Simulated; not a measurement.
# I2Lu, r2SCAN: a self-consistent calculation at fixed positions

Program: an electronic-structure code (development build), plane waves with its own PAW datasets. The cell is disordered. It was generated, and needn't be a real material.

## Input

Lengths are in Å, energies in eV and positions fractional. Keys for the starting density, mixing and convergence are left out.

```yaml
crystal:
  lattice:
    - [4.576164, -0.057445, 0.078936]
    - [-0.118075, 4.494508, 0.792486]
    - [-0.258773, 0.011588, 5.014788]
  atoms:
    - { symbol: I, position: [0.774785, 0.717027, 0.693665] }
    - { symbol: I, position: [0.371083, 0.176479, 0.793864] }
    - { symbol: Lu, position: [0.920938, 0.294796, 0.254383] }
kpoints:
  mp_grid: { grid: [4, 4, 4], shift: [0.5, 0.0, 0.5] }
magnetization:
  spin_polarized: false
scf:
  occupations: { method: fermi_dirac }
  lower_state_search: "off"
hamiltonian:
  pseudopotentials: { kind: paw }
  xc: r2scan
basis:
  ecutwfc: 500
```

## Result

- Free energy: -29799.7198 eV per cell, -9933.2399 eV per atom (its zero depends on the PAW datasets)
- Energy extrapolated to zero smearing: -29799.6936 eV per cell
- Valence electrons: 59
- k-points at the start of the run: 32
- Spin: not polarised

Electrons near each atom are the smooth valence density's integral over a sphere (radii in Å: I 1.40, Lu 1.40). The spheres may overlap, only waves up to 11 Å⁻¹ are summed, and the values aren't ionic charges.

| Atom | Electrons |
|---|---|
| I 1 | 15.21 |
| I 2 | 15.19 |
| Lu 3 | 22.60 |

Long-wave Fourier components of the smooth valence density, as its integral over the cell times exp(-iG·r), in electrons:

| h k l | d, Å | Re | Im |
|---|---|---|---|
| 0 0 1 | 4.940 | -1.61 | 5.10 |
| 1 0 0 | 4.572 | 11.0 | 13.2 |
| 0 1 0 | 4.491 | -2.52 | -18.4 |
| 0 1 1 | 3.659 | -16.4 | 1.59 |
| 1 0 -1 | 3.405 | -9.36 | 15.4 |
| 1 0 1 | 3.309 | 2.98 | -27.7 |
| 1 -1 0 | 3.253 | 1.31 | -1.32 |
| 1 1 0 | 3.158 | -16.9 | -14.7 |
| 0 1 -1 | 3.066 | 19.3 | -12.8 |
| 1 -1 -1 | 2.922 | -26.2 | -25.4 |
| 1 1 1 | 2.796 | -17.6 | -19.7 |
| 1 -1 1 | 2.549 | 20.0 | 19.7 |
| 1 1 -1 | 2.543 | 17.7 | 20.5 |
| 0 0 2 | 2.470 | -28.5 | -0.22 |

This state isn't known to be the ground state.
